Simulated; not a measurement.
# MgSe, a composed functional: a self-consistent calculation at fixed positions

Program: an electronic-structure code (development build), plane waves with its own PAW datasets. The cell matches entry 9008673 of the Crystallography Open Database, at 0.996 times its volume per atom.

## Input

Lengths are in Å, energies in eV and positions fractional. Keys for the starting density, mixing and convergence are left out.

```yaml
crystal:
  lattice:
    - [0.0, 2.722082, 2.722082]
    - [2.722082, 0.0, 2.722082]
    - [2.722082, 2.722082, 0.0]
  atoms:
    - { symbol: Mg, position: [0.0, 0.0, 0.0] }
    - { symbol: Se, position: [0.5, 0.5, 0.5] }
kpoints:
  mp_grid: { grid: [6, 6, 6], shift: [0.0, 0.0, 0.0] }
magnetization:
  spin_polarized: false
scf:
  occupations: { method: fermi_dirac, width: 0.0793 }
  lower_state_search: "off"
hamiltonian:
  pseudopotentials: { kind: paw }
  xc: { exchange: r2scan, correlation: pbesol }
basis:
  ecutwfc: 500
```

## Result

- Free energy: -7415.5738 eV per cell, -3707.7869 eV per atom (its zero depends on the PAW datasets)
- Energy extrapolated to zero smearing: -7415.5738 eV per cell
- Valence electrons: 26
- k-points at the start of the run: 16
- Spin: not polarised

Electrons near each atom are the smooth valence density's integral over a sphere (radii in Å: Mg 1.40, Se 1.40). The spheres may overlap, only waves up to 11 Å⁻¹ are summed, and the values aren't ionic charges.

| Atom | Electrons |
|---|---|
| Mg 1 | 8.88 |
| Se 2 | 15.28 |

Long-wave Fourier components of the smooth valence density, as its integral over the cell times exp(-iG·r), in electrons:

| h k l | d, Å | Re | Im |
|---|---|---|---|
| 0 0 1 | 3.143 | -4.15 | 0.00 |
| 0 1 0 | 3.143 | -4.15 | 0.00 |
| 1 0 0 | 3.143 | -4.15 | 0.00 |
| 1 1 1 | 3.143 | -4.15 | 0.00 |
| 0 1 1 | 2.722 | 17.0 | 0.00 |
| 1 0 1 | 2.722 | 17.0 | 0.00 |
| 1 1 0 | 2.722 | 17.0 | 0.00 |
| 0 1 -1 | 1.925 | 13.0 | 0.00 |
| 1 0 -1 | 1.925 | 13.0 | 0.00 |
| 1 1 2 | 1.925 | 13.0 | 0.00 |
| 1 2 1 | 1.925 | 13.0 | 0.00 |
| 1 -1 0 | 1.925 | 13.0 | 0.00 |
| 2 1 1 | 1.925 | 13.0 | 0.00 |
| 0 1 2 | 1.641 | -1.18 | 0.00 |

This state isn't known to be the ground state.
